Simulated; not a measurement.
# CoCl2, PBE: a self-consistent calculation at fixed positions

Program: an electronic-structure code (development build), plane waves with its own PAW datasets. The cell is strained, with displaced atoms. It was generated, and needn't be a real material.

## Input

Lengths are in Å, energies in eV and positions fractional. Keys for the starting density, mixing and convergence are left out.

```yaml
crystal:
  lattice:
    - [1.728503, 3.11359, -0.070755]
    - [-1.76125, 3.132496, -0.025069]
    - [-1.825231, 0.959766, 5.772737]
  atoms:
    - { symbol: Co, position: [0.023808, 0.980737, 0.009637] }
    - { symbol: Cl, position: [0.241378, 0.512013, 0.762986] }
    - { symbol: Cl, position: [0.747389, 0.503562, 0.250956] }
kpoints:
  mp_grid: { grid: [6, 6, 3], shift: [0.5, 0.5, 0.5] }
magnetization:
  spin_polarized: false
scf:
  occupations: { method: fermi_dirac }
  lower_state_search: "off"
hamiltonian:
  pseudopotentials: { kind: paw }
  xc: pbe
basis:
  ecutwfc: 420
```

## Result

- Free energy: -7285.9797 eV per cell, -2428.6599 eV per atom (its zero depends on the PAW datasets)
- Energy extrapolated to zero smearing: -7285.8839 eV per cell
- Valence electrons: 31
- k-points at the start of the run: 54
- Spin: not polarised

Electrons near each atom are the smooth valence density's integral over a sphere (radii in Å: Co 1.39, Cl 1.28). The spheres may overlap, only waves up to 11 Å⁻¹ are summed, and the values aren't ionic charges.

| Atom | Electrons |
|---|---|
| Co 1 | 16.23 |
| Cl 2 | 6.16 |
| Cl 3 | 6.17 |

Long-wave Fourier components of the smooth valence density, as its integral over the cell times exp(-iG·r), in electrons:

| h k l | d, Å | Re | Im |
|---|---|---|---|
| 0 0 1 | 5.762 | 15.8 | -0.94 |
| 1 1 0 | 3.089 | 12.7 | -0.36 |
| 0 1 1 | 3.017 | 12.1 | 0.80 |
| 1 0 0 | 2.966 | 12.4 | -1.85 |
| 1 1 1 | 2.907 | 5.67 | -0.72 |
| 1 0 -1 | 2.895 | 5.70 | -1.64 |
| 0 0 2 | 2.881 | 5.73 | -0.92 |
| 0 1 0 | 2.878 | 5.65 | 1.82 |
| 1 1 -1 | 2.569 | 16.8 | 0.53 |
| 0 1 2 | 2.507 | 16.3 | -0.68 |
| 1 0 1 | 2.438 | 15.7 | -2.38 |
| 1 0 -2 | 2.323 | 10.3 | -0.38 |
| 0 1 -1 | 2.283 | 10.4 | 1.94 |
| 1 1 2 | 2.282 | 10.1 | -1.55 |

This state isn't known to be the ground state.
